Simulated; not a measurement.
# Ce2Cr2Ga6, r2SCAN: a self-consistent calculation at fixed positions

Program: an electronic-structure code (development build), plane waves with its own PAW datasets. The cell is a known structure type with other elements put in, at an estimated volume. It was generated, and needn't be a real material.

## Input

Lengths are in Å, energies in eV and positions fractional. Keys for the starting density, mixing and convergence are left out.

```yaml
crystal:
  lattice:
    - [6.208887, 0.0, 0.0]
    - [-3.104443, 5.377058, 0.0]
    - [0.0, 0.0, 5.776991]
  atoms:
    - { symbol: Ce, position: [0.3333, 0.6667, 0.75] }
    - { symbol: Ce, position: [0.6666, 0.3333, 0.25] }
    - { symbol: Cr, position: [0.0, 0.0, 0.0] }
    - { symbol: Cr, position: [0.0, 0.0, 0.5] }
    - { symbol: Ga, position: [0.19308, 0.3862, 0.25] }
    - { symbol: Ga, position: [0.80688, 0.19308, 0.75] }
    - { symbol: Ga, position: [0.6138, 0.80688, 0.25] }
    - { symbol: Ga, position: [0.80692, 0.6138, 0.75] }
    - { symbol: Ga, position: [0.19312, 0.80692, 0.25] }
    - { symbol: Ga, position: [0.3862, 0.19312, 0.75] }
kpoints:
  mp_grid: { grid: [4, 4, 3], shift: [0.0, 0.0, 0.0] }
magnetization:
  spin_polarized: false
scf:
  occupations: { method: fermi_dirac }
  lower_state_search: standard
hamiltonian:
  pseudopotentials: { kind: paw }
  xc: r2scan
basis:
  ecutwfc: 500
```

## Result

- Free energy: -42689.2821 eV per cell, -4268.9282 eV per atom (its zero depends on the PAW datasets)
- Energy extrapolated to zero smearing: -42689.0831 eV per cell
- Valence electrons: 130
- k-points at the start of the run: 20
- Spin: not polarised

Electrons near each atom are the smooth valence density's integral over a sphere (radii in Å: Ce 1.40, Cr 1.40, Ga 1.40). The spheres may overlap, only waves up to 11 Å⁻¹ are summed, and the values aren't ionic charges.

| Atom | Electrons |
|---|---|
| Ce 1 | 9.32 |
| Ce 2 | 9.32 |
| Cr 3 | 13.37 |
| Cr 4 | 13.37 |
| Ga 5 | 12.19 |
| Ga 6 | 12.19 |
| Ga 7 | 12.19 |
| Ga 8 | 12.19 |
| Ga 9 | 12.19 |
| Ga 10 | 12.19 |

Long-wave Fourier components of the smooth valence density, as its integral over the cell times exp(-iG·r), in electrons:

| h k l | d, Å | Re | Im |
|---|---|---|---|
| 0 1 0 | 5.377 | 14.6 | 0.00 |
| 1 0 0 | 5.377 | 14.6 | 0.00 |
| 1 -1 0 | 5.377 | 14.6 | 0.00 |
| 0 1 1 | 3.936 | 13.8 | 0.00 |
| 0 1 -1 | 3.936 | -13.8 | 0.00 |
| 1 0 1 | 3.936 | -13.8 | 0.00 |
| 1 0 -1 | 3.936 | 13.8 | 0.00 |
| 1 -1 1 | 3.936 | 13.8 | 0.00 |
| 1 -1 -1 | 3.936 | -13.8 | 0.00 |
| 1 1 0 | 3.104 | 14.5 | 0.00 |
| 1 -2 0 | 3.104 | 14.5 | 0.00 |
| 2 -1 0 | 3.104 | 14.5 | 0.01 |
| 0 0 2 | 2.889 | -43.5 | 0.00 |
| 0 2 0 | 2.688 | -9.70 | 0.00 |

This state isn't known to be the ground state.
